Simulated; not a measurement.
# Ga3Co3La3, PBE: a self-consistent calculation at fixed positions

Program: an electronic-structure code (development build), plane waves with its own PAW datasets. The cell is a known structure type with other elements put in, then strained and with its atoms displaced. It was generated, and needn't be a real material.

## Input

Lengths are in Å, energies in eV and positions fractional. Keys for the starting density, mixing and convergence are left out.

```yaml
crystal:
  lattice:
    - [7.448962, -0.000455, -0.068566]
    - [-3.724875, 6.460937, 0.042876]
    - [-0.041454, 0.005999, 4.638565]
  atoms:
    - { symbol: Ga, position: [0.296328, 0.689684, 0.442297] }
    - { symbol: Ga, position: [0.654867, 0.325351, 0.553853] }
    - { symbol: Ga, position: [0.002933, 0.001413, 0.979761] }
    - { symbol: Co, position: [0.223298, 0.036747, 0.459364] }
    - { symbol: Co, position: [0.802361, 0.797119, 0.473406] }
    - { symbol: Co, position: [0.033485, 0.252888, 0.496878] }
    - { symbol: La, position: [0.576209, 0.007388, 0.016098] }
    - { symbol: La, position: [0.422733, 0.423317, 0.106311] }
    - { symbol: La, position: [0.014946, 0.579851, 0.974507] }
kpoints:
  mp_grid: { grid: [3, 3, 4], shift: [0.5, 0.5, 0.5] }
magnetization:
  spin_polarized: false
scf:
  occupations: { method: fermi_dirac }
  lower_state_search: "off"
hamiltonian:
  pseudopotentials: { kind: paw }
  xc: pbe
basis:
  ecutwfc: 420
```

## Result

- Free energy: -45477.1680 eV per cell, -5053.0187 eV per atom (its zero depends on the PAW datasets)
- Energy extrapolated to zero smearing: -45476.9379 eV per cell
- Valence electrons: 123
- k-points at the start of the run: 18
- Spin: not polarised

Electrons near each atom are the smooth valence density's integral over a sphere (radii in Å: Ga 1.40, Co 1.39, La 1.40). The spheres may overlap, only waves up to 11 Å⁻¹ are summed, and the values aren't ionic charges.

| Atom | Electrons |
|---|---|
| Ga 1 | 12.02 |
| Ga 2 | 11.95 |
| Ga 3 | 11.86 |
| Co 4 | 16.25 |
| Co 5 | 16.09 |
| Co 6 | 16.17 |
| La 7 | 8.18 |
| La 8 | 8.22 |
| La 9 | 8.22 |

Long-wave Fourier components of the smooth valence density, as its integral over the cell times exp(-iG·r), in electrons:

| h k l | d, Å | Re | Im |
|---|---|---|---|
| 0 1 0 | 6.461 | 15.2 | -4.21 |
| 1 -1 0 | 6.453 | 14.8 | -2.52 |
| 1 0 0 | 6.453 | 18.4 | -6.59 |
| 0 0 1 | 4.638 | -34.7 | -9.33 |
| 1 -1 -1 | 3.797 | -8.02 | 6.79 |
| 1 0 -1 | 3.792 | 3.51 | 0.91 |
| 0 1 1 | 3.772 | 3.46 | 2.54 |
| 0 1 -1 | 3.763 | -7.56 | 5.19 |
| 1 0 1 | 3.741 | -14.3 | 7.41 |
| 1 -1 1 | 3.736 | -2.39 | -3.19 |
| 1 -2 0 | 3.729 | 20.6 | -8.56 |
| 1 1 0 | 3.728 | 8.78 | -7.08 |
| 2 -1 0 | 3.724 | 20.5 | 16.3 |
| 0 2 0 | 3.230 | -5.82 | 2.44 |

This state isn't known to be the ground state.
